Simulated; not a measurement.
# YO6K2Nb, a composed functional: a self-consistent calculation at fixed positions

Program: an electronic-structure code (development build), plane waves with its own PAW datasets. The cell is a known structure type with other elements put in, at an estimated volume. It was generated, and needn't be a real material.

## Input

Lengths are in Å, energies in eV and positions fractional. Keys for the starting density, mixing and convergence are left out.

```yaml
crystal:
  lattice:
    - [0.0, 4.23688, 4.23688]
    - [4.23688, 0.0, 4.23688]
    - [4.23688, 4.23688, 0.0]
  atoms:
    - { symbol: "Y", position: [0.0, 0.0, 0.0] }
    - { symbol: O, position: [0.7335, 0.2665, 0.2665] }
    - { symbol: O, position: [0.2665, 0.7335, 0.2665] }
    - { symbol: O, position: [0.2665, 0.7335, 0.7335] }
    - { symbol: O, position: [0.7335, 0.2665, 0.7335] }
    - { symbol: O, position: [0.2665, 0.2665, 0.7335] }
    - { symbol: O, position: [0.7335, 0.7335, 0.2665] }
    - { symbol: K, position: [0.25, 0.25, 0.25] }
    - { symbol: K, position: [0.75, 0.75, 0.75] }
    - { symbol: Nb, position: [0.5, 0.5, 0.5] }
kpoints:
  mp_grid: { grid: [4, 4, 4], shift: [0.0, 0.0, 0.0] }
magnetization:
  spin_polarized: false
scf:
  occupations: { method: fermi_dirac }
  lower_state_search: "off"
hamiltonian:
  pseudopotentials: { kind: paw }
  xc: { exchange: r2scan, correlation: pbe }
basis:
  ecutwfc: 500
```

## Result

- Free energy: -14927.7964 eV per cell, -1492.7796 eV per atom (its zero depends on the PAW datasets)
- Energy extrapolated to zero smearing: -14927.6686 eV per cell
- Valence electrons: 78
- k-points at the start of the run: 8
- Spin: not polarised

Electrons near each atom are the smooth valence density's integral over a sphere (radii in Å: Y 1.40, O 0.95, K 1.40, Nb 1.40). The spheres may overlap, only waves up to 11 Å⁻¹ are summed, and the values aren't ionic charges.

| Atom | Electrons |
|---|---|
| Y 1 | 9.00 |
| O 2 | 5.67 |
| O 3 | 5.67 |
| O 4 | 5.67 |
| O 5 | 5.67 |
| O 6 | 5.67 |
| O 7 | 5.67 |
| K 8 | 7.85 |
| K 9 | 7.85 |
| Nb 10 | 12.02 |

Long-wave Fourier components of the smooth valence density, as its integral over the cell times exp(-iG·r), in electrons:

| h k l | d, Å | Re | Im |
|---|---|---|---|
| 0 0 1 | 4.892 | -5.16 | 0.00 |
| 0 1 0 | 4.892 | -5.16 | 0.00 |
| 1 0 0 | 4.892 | -5.16 | 0.00 |
| 1 1 1 | 4.892 | -5.16 | 0.00 |
| 0 1 1 | 4.237 | 13.8 | 0.00 |
| 1 0 1 | 4.237 | 13.8 | 0.00 |
| 1 1 0 | 4.237 | 13.8 | 0.00 |
| 0 1 -1 | 2.996 | 13.2 | 0.00 |
| 1 0 -1 | 2.996 | 13.2 | 0.00 |
| 1 1 2 | 2.996 | 13.2 | 0.00 |
| 1 2 1 | 2.996 | 13.2 | 0.00 |
| 1 -1 0 | 2.996 | 13.2 | 0.00 |
| 2 1 1 | 2.996 | 13.2 | 0.00 |
| 0 1 2 | 2.555 | -0.30 | 0.00 |

This state isn't known to be the ground state.
